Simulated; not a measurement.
# Er2K2Te8, a composed functional: a self-consistent calculation at fixed positions

Program: an electronic-structure code (development build), plane waves with its own PAW datasets. The cell is a known structure type with other elements put in, at an estimated volume. It was generated, and needn't be a real material.

## Input

Lengths are in Å, energies in eV and positions fractional. Keys for the starting density, mixing and convergence are left out.

```yaml
crystal:
  lattice:
    - [6.816577, 0.0, 0.0]
    - [0.0, 6.816577, 0.0]
    - [0.0, 0.0, 8.620542]
  atoms:
    - { symbol: Er, position: [0.25, 0.25, 0.5] }
    - { symbol: Er, position: [0.75, 0.75, 0.5] }
    - { symbol: K, position: [0.25, 0.25, 0.0] }
    - { symbol: K, position: [0.75, 0.75, 0.0] }
    - { symbol: Te, position: [0.60778, 0.10778, 0.28475] }
    - { symbol: Te, position: [0.39222, 0.60778, 0.28475] }
    - { symbol: Te, position: [0.89222, 0.39222, 0.28475] }
    - { symbol: Te, position: [0.10778, 0.89222, 0.28475] }
    - { symbol: Te, position: [0.60778, 0.39222, 0.71525] }
    - { symbol: Te, position: [0.39222, 0.89222, 0.71525] }
    - { symbol: Te, position: [0.89222, 0.10778, 0.71525] }
    - { symbol: Te, position: [0.10778, 0.60778, 0.71525] }
kpoints:
  mp_grid: { grid: [3, 3, 2], shift: [0.5, 0.5, 0.5] }
magnetization:
  spin_polarized: false
scf:
  occupations: { method: fermi_dirac, width: 0.137 }
  lower_state_search: "off"
hamiltonian:
  pseudopotentials: { kind: paw }
  xc: { exchange: { slater: 0.45, b88: 0.55 }, correlation: pbe }
basis:
  ecutwfc: 420
```

## Result

- Free energy: -82140.1400 eV per cell, -6845.0117 eV per atom (its zero depends on the PAW datasets)
- Energy extrapolated to zero smearing: -82139.2428 eV per cell
- Valence electrons: 190
- k-points at the start of the run: 3
- Spin: not polarised

Electrons near each atom are the smooth valence density's integral over a sphere (radii in Å: Er 1.40, K 1.40, Te 1.40). The spheres may overlap, only waves up to 11 Å⁻¹ are summed, and the values aren't ionic charges.

| Atom | Electrons |
|---|---|
| Er 1 | 19.91 |
| Er 2 | 19.91 |
| K 3 | 7.83 |
| K 4 | 7.83 |
| Te 5 | 14.10 |
| Te 6 | 14.10 |
| Te 7 | 14.10 |
| Te 8 | 14.10 |
| Te 9 | 14.10 |
| Te 10 | 14.10 |
| Te 11 | 14.10 |
| Te 12 | 14.10 |

Long-wave Fourier components of the smooth valence density, as its integral over the cell times exp(-iG·r), in electrons:

| h k l | d, Å | Re | Im |
|---|---|---|---|
| 0 0 1 | 8.620 | -50.5 | 0.00 |
| 1 1 0 | 4.820 | -10.2 | 0.00 |
| 1 -1 0 | 4.820 | 10.2 | 0.00 |
| 0 0 2 | 4.310 | -39.1 | 0.00 |
| 1 1 1 | 4.207 | 13.7 | 0.00 |
| 1 1 -1 | 4.207 | 13.7 | 0.00 |
| 1 -1 1 | 4.207 | -13.7 | 0.00 |
| 1 -1 -1 | 4.207 | -13.7 | 0.00 |
| 0 2 0 | 3.408 | -24.5 | 0.00 |
| 2 0 0 | 3.408 | -24.5 | 0.00 |
| 1 1 2 | 3.213 | -68.8 | 0.00 |
| 1 1 -2 | 3.213 | -68.8 | 0.00 |
| 1 -1 2 | 3.213 | 68.8 | 0.00 |
| 1 -1 -2 | 3.213 | 68.8 | 0.00 |

This state isn't known to be the ground state.
